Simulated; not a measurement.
# PtOsF6, PBE with spin-orbit coupling: a self-consistent calculation at fixed positions

Program: an electronic-structure code (development build), plane waves with its own PAW datasets. The cell is a crystal's, with a point defect. It was generated, and needn't be a real material.

## Input

Lengths are in Å, energies in eV and positions fractional. Keys for the starting density, mixing and convergence are left out.

```yaml
crystal:
  lattice:
    - [5.093479, 0.001509, 0.000998]
    - [-2.545433, 4.409823, -0.000145]
    - [4.8e-05, -2.940005, 4.68992]
  atoms:
    - { symbol: Pt, position: [0.996252, 0.023486, 0.010085] }
    - { symbol: Os, position: [0.506625, 0.024584, 0.504491], spin: 2, spin_axis: [1.0e-05, -0.53114, 0.84728] }
    - { symbol: F, position: [0.23475, 0.882088, 0.767049] }
    - { symbol: F, position: [0.887432, 0.123412, 0.762507] }
    - { symbol: F, position: [0.652554, 0.530756, 0.750972] }
    - { symbol: F, position: [0.758253, 0.118599, 0.255761] }
    - { symbol: F, position: [0.130512, 0.897884, 0.268974] }
    - { symbol: F, position: [0.35672, 0.501809, 0.272785] }
kpoints:
  mp_grid: { grid: [4, 5, 4], shift: [0.5, 0.5, 0.5] }
magnetization:
  noncollinear: true
  spin_orbit: true
scf:
  occupations: { method: fermi_dirac }
hamiltonian:
  pseudopotentials: { kind: paw_fr }
  xc: pbe
basis:
  ecutwfc: 420
```

## Result

- Free energy: -28812.7339 eV per cell, -3601.5917 eV per atom (its zero depends on the PAW datasets)
- Energy extrapolated to zero smearing: -28812.6835 eV per cell
- Valence electrons: 76
- k-points at the start of the run: 80
- Spin: spinor wavefunctions, with every site's spin moment under 0.01 μB

Electrons near each atom are the smooth valence density's integral over a sphere (radii in Å: Pt 1.40, Os 1.40, F 0.96). The spheres may overlap, only waves up to 11 Å⁻¹ are summed, and the values aren't ionic charges.

| Atom | Electrons |
|---|---|
| Pt 1 | 17.87 |
| Os 2 | 15.07 |
| F 3 | 6.74 |
| F 4 | 6.82 |
| F 5 | 6.80 |
| F 6 | 6.85 |
| F 7 | 6.76 |
| F 8 | 6.78 |

Long-wave Fourier components of the smooth valence density, as its integral over the cell times exp(-iG·r), in electrons:

| h k l | d, Å | Re | Im |
|---|---|---|---|
| 0 0 1 | 4.690 | 1.15 | -0.47 |
| 1 0 0 | 4.210 | 4.26 | 0.50 |
| 0 1 -1 | 4.208 | 4.27 | 0.60 |
| 1 -1 0 | 4.208 | 3.50 | 1.39 |
| 0 1 0 | 3.737 | 28.9 | -2.89 |
| 1 0 -1 | 3.737 | 29.4 | 0.63 |
| 1 -1 1 | 3.737 | 28.6 | 2.84 |
| 1 0 1 | 2.751 | 13.4 | 0.45 |
| 0 1 -2 | 2.750 | 13.6 | -2.52 |
| 1 -1 -1 | 2.750 | 11.6 | 2.56 |
| 1 1 -1 | 2.547 | 1.70 | -1.92 |
| 2 -1 0 | 2.547 | 4.15 | 2.28 |
| 1 -2 1 | 2.546 | 3.21 | 3.57 |
| 0 1 1 | 2.373 | 1.00 | -1.02 |

This state isn't known to be the ground state.
